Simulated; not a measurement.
# Ba2Fe2P2F2, r2SCAN +U with spin-orbit coupling: a self-consistent calculation at fixed positions

Program: an electronic-structure code (development build), plane waves with its own PAW datasets. The cell is a known structure type with other elements put in, at an estimated volume. It was generated, and needn't be a real material.

## Input

Lengths are in Å, energies in eV and positions fractional. Keys for the starting density, mixing and convergence are left out.

```yaml
crystal:
  lattice:
    - [4.058368, 0.0, 0.0]
    - [0.0, 4.058368, 0.0]
    - [0.0, 0.0, 9.234502]
  atoms:
    - { symbol: Ba, position: [0.25, 0.25, 0.33177] }
    - { symbol: Ba, position: [0.75, 0.75, 0.66823] }
    - { symbol: Fe, position: [0.25, 0.75, 0.0], spin: 4, spin_axis: [0.0, 0.0, 1.0] }
    - { symbol: Fe, position: [0.75, 0.25, 0.0], spin: -4, spin_axis: [0.0, 0.0, 1.0] }
    - { symbol: P, position: [0.75, 0.75, 0.1491] }
    - { symbol: P, position: [0.25, 0.25, 0.8509] }
    - { symbol: F, position: [0.25, 0.75, 0.5] }
    - { symbol: F, position: [0.75, 0.25, 0.5] }
kpoints:
  mp_grid: { grid: [5, 5, 2], shift: [0.0, 0.0, 0.5] }
magnetization:
  noncollinear: true
  spin_orbit: true
scf:
  occupations: { method: methfessel_paxton, width: 0.2201 }
hamiltonian:
  pseudopotentials: { kind: paw_fr }
  xc: r2scan
  hubbard:
    projectors: all-electron-ortho-atomic
    sites: [{ species: Fe, l: d, u: 2.56, j: 0.73 }]
basis:
  ecutwfc: 500
```

## Result

- Free energy: -24017.1005 eV per cell, -3002.1376 eV per atom (its zero depends on the PAW datasets)
- Energy extrapolated to zero smearing: -24017.1007 eV per cell
- Valence electrons: 76
- k-points at the start of the run: 9
- Spin: spinor wavefunctions
- Total spin moment of the cell: about (0.0, 0.0, 0.0) μB

Electrons near each atom are the smooth valence density's integral over a sphere (radii in Å: Ba 1.40, Fe 1.40, P 1.39, F 0.96). The spheres may overlap, only waves up to 11 Å⁻¹ are summed, and the values aren't ionic charges. The spin moments are the program's own, under a smooth weight round each atom that overlaps its neighbours', so an atom can show some of a neighbour's spin and they needn't add up to the total.

| Atom | Electrons | Spin moment (x, y, z), μB |
|---|---|---|
| Ba 1 | 7.41 | 0.00, 0.00, 0.00 |
| Ba 2 | 7.41 | 0.00, 0.00, 0.00 |
| Fe 3 | 15.45 | 0.00, 0.00, 2.99 |
| Fe 4 | 15.45 | 0.00, 0.00, -2.99 |
| P 5 | 4.71 | 0.00, 0.00, 0.00 |
| P 6 | 4.71 | 0.00, 0.00, 0.00 |
| F 7 | 6.76 | 0.00, 0.00, 0.00 |
| F 8 | 6.76 | 0.00, 0.00, 0.00 |

Eigenvalues of the Hubbard occupation matrices (spin and orbital together):

- Fe 3 3d: 0.12 0.12 0.19 0.29 0.94 0.96 0.97 0.98 0.98 0.99
- Fe 4 3d: 0.12 0.12 0.19 0.29 0.94 0.96 0.97 0.98 0.98 0.99

Long-wave Fourier components of the smooth valence density, as its integral over the cell times exp(-iG·r), in electrons:

| h k l | d, Å | Re | Im |
|---|---|---|---|
| 0 0 1 | 9.235 | 13.8 | 0.00 |
| 0 0 2 | 4.617 | 31.7 | 0.00 |
| 0 1 1 | 3.715 | -3.96 | 0.00 |
| 0 1 -1 | 3.715 | 3.96 | 0.00 |
| 1 0 1 | 3.715 | -3.96 | 0.00 |
| 1 0 -1 | 3.715 | 3.96 | 0.00 |
| 0 0 3 | 3.078 | 15.2 | 0.00 |
| 0 1 2 | 3.048 | 9.72 | 0.00 |
| 0 1 -2 | 3.048 | -9.72 | 0.00 |
| 1 0 2 | 3.048 | 9.72 | 0.00 |
| 1 0 -2 | 3.048 | -9.72 | 0.00 |
| 1 1 0 | 2.870 | 23.4 | 0.00 |
| 1 -1 0 | 2.870 | -23.4 | 0.00 |
| 1 1 1 | 2.740 | 12.2 | 0.00 |

This state isn't known to be the ground state.
